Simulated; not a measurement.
# Ni, a composed functional: a self-consistent calculation at fixed positions

Program: an electronic-structure code (development build), plane waves with its own PAW datasets. The cell is a known structure type with other elements put in, at an estimated volume. It was generated, and needn't be a real material.

## Input

Lengths are in Å, energies in eV and positions fractional. Keys for the starting density, mixing and convergence are left out.

```yaml
crystal:
  lattice:
    - [0.0, 1.791166, 1.791166]
    - [1.791166, 0.0, 1.791166]
    - [1.791166, 1.791166, 0.0]
  atoms:
    - { symbol: Ni, position: [0.0, 0.0, 0.0] }
kpoints:
  mp_grid: { grid: [8, 8, 8], shift: [0.0, 0.0, 0.0] }
magnetization:
  spin_polarized: false
scf:
  occupations: { method: gaussian, width: 0.0216 }
  lower_state_search: "off"
hamiltonian:
  pseudopotentials: { kind: paw }
  xc: { exchange: r2scan, correlation: pbesol }
basis:
  ecutwfc: 500
```

## Result

- Free energy: -5849.5109 eV per cell, -5849.5109 eV per atom (its zero depends on the PAW datasets)
- Energy extrapolated to zero smearing: -5849.5102 eV per cell
- Valence electrons: 18
- k-points at the start of the run: 29
- Spin: not polarised

Electrons near each atom are the smooth valence density's integral over a sphere (radii in Å: Ni 1.38). The spheres may overlap, only waves up to 11 Å⁻¹ are summed, and the values aren't ionic charges.

| Atom | Electrons |
|---|---|
| Ni 1 | 17.78 |

Long-wave Fourier components of the smooth valence density, as its integral over the cell times exp(-iG·r), in electrons:

| h k l | d, Å | Re | Im |
|---|---|---|---|
| 0 1 0 | 2.068 | 10.8 | 0.00 |
| 1 0 0 | 2.068 | 10.8 | 0.00 |
| 1 1 1 | 2.068 | 10.8 | 0.00 |
| 0 0 1 | 2.068 | 10.8 | 0.00 |
| 0 1 1 | 1.791 | 9.51 | 0.00 |
| 1 0 1 | 1.791 | 9.51 | 0.00 |
| 1 1 0 | 1.791 | 9.51 | 0.00 |
| 0 1 -1 | 1.266 | 6.18 | 0.00 |
| 1 0 -1 | 1.266 | 6.18 | 0.00 |
| 1 1 2 | 1.266 | 6.18 | 0.00 |
| 1 2 1 | 1.266 | 6.18 | 0.00 |
| 1 -1 0 | 1.266 | 6.18 | 0.00 |
| 2 1 1 | 1.266 | 6.18 | 0.00 |
| 0 1 2 | 1.080 | 4.60 | 0.00 |

This state isn't known to be the ground state.
